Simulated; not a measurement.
# KF3Co, PBE +U: a self-consistent calculation at fixed positions

Program: an electronic-structure code (development build), plane waves with its own PAW datasets. The cell is strained, with displaced atoms. It was generated, and needn't be a real material.

## Input

Lengths are in Å, energies in eV and positions fractional. Keys for the starting density, mixing and convergence are left out.

```yaml
crystal:
  lattice:
    - [4.117041, 0.039743, 0.071027]
    - [0.039743, 4.159092, -0.069704]
    - [0.071027, -0.069704, 4.077041]
  atoms:
    - { symbol: K, position: [0.99692, 0.017274, 0.985527] }
    - { symbol: F, position: [0.010771, 0.47125, 0.498799] }
    - { symbol: F, position: [0.534382, 0.977563, 0.512283] }
    - { symbol: F, position: [0.492961, 0.527285, 0.030837] }
    - { symbol: Co, position: [0.489275, 0.535222, 0.4656] }
kpoints:
  mp_grid: { grid: [5, 4, 5], shift: [0.0, 0.0, 0.0] }
magnetization:
  spin_polarized: true
scf:
  occupations: { method: fermi_dirac }
hamiltonian:
  pseudopotentials: { kind: paw }
  xc: pbe
  hubbard:
    projectors: all-electron-ortho-atomic
    sites: [{ species: Co, l: d, u_eff: 1.06 }]
    double_counting: amf
basis:
  ecutwfc: 420
```

## Result

- Free energy: -9091.5507 eV per cell, -1818.3101 eV per atom (its zero depends on the PAW datasets)
- Energy extrapolated to zero smearing: -9091.5502 eV per cell
- Valence electrons: 47
- k-points at the start of the run: 51
- Spin: collinear
- Total spin moment of the cell: about 3.0 μB

Electrons near each atom are the smooth valence density's integral over a sphere (radii in Å: K 1.40, F 0.96, Co 1.39). The spheres may overlap, only waves up to 11 Å⁻¹ are summed, and the values aren't ionic charges. The spin moments are the program's own, from other spheres that don't overlap.

| Atom | Electrons | Spin moment, μB |
|---|---|---|
| K 1 | 7.81 | 0.00 |
| F 2 | 6.72 | 0.07 |
| F 3 | 6.73 | 0.08 |
| F 4 | 6.77 | 0.09 |
| Co 5 | 16.90 | 2.38 |

Eigenvalues of the Hubbard occupation matrices (spin up; spin down):

- Co 5 3d: 0.99 0.99 1.00 1.00 1.00; 0.07 0.11 0.13 0.99 0.99

Long-wave Fourier components of the smooth valence density, as its integral over the cell times exp(-iG·r), in electrons:

| h k l | d, Å | Re | Im |
|---|---|---|---|
| 0 1 0 | 4.157 | -13.5 | 3.22 |
| 1 0 0 | 4.115 | -13.7 | -0.18 |
| 0 0 1 | 4.073 | -13.7 | -3.18 |
| 0 1 -1 | 2.961 | 10.7 | -6.62 |
| 1 1 0 | 2.954 | 11.6 | -3.24 |
| 1 0 1 | 2.947 | 11.2 | 3.58 |
| 1 -1 0 | 2.895 | 11.5 | 8.52 |
| 0 1 1 | 2.861 | 11.8 | 2.44 |
| 1 0 -1 | 2.845 | 11.5 | -3.74 |
| 1 -1 1 | 2.416 | 7.97 | -7.57 |
| 1 1 1 | 2.392 | 6.87 | -2.34 |
| 1 1 -1 | 2.390 | 7.83 | 4.13 |
| 1 -1 -1 | 2.308 | 6.12 | -1.26 |
| 0 2 0 | 2.078 | 23.9 | -3.70 |

This state isn't known to be the ground state.
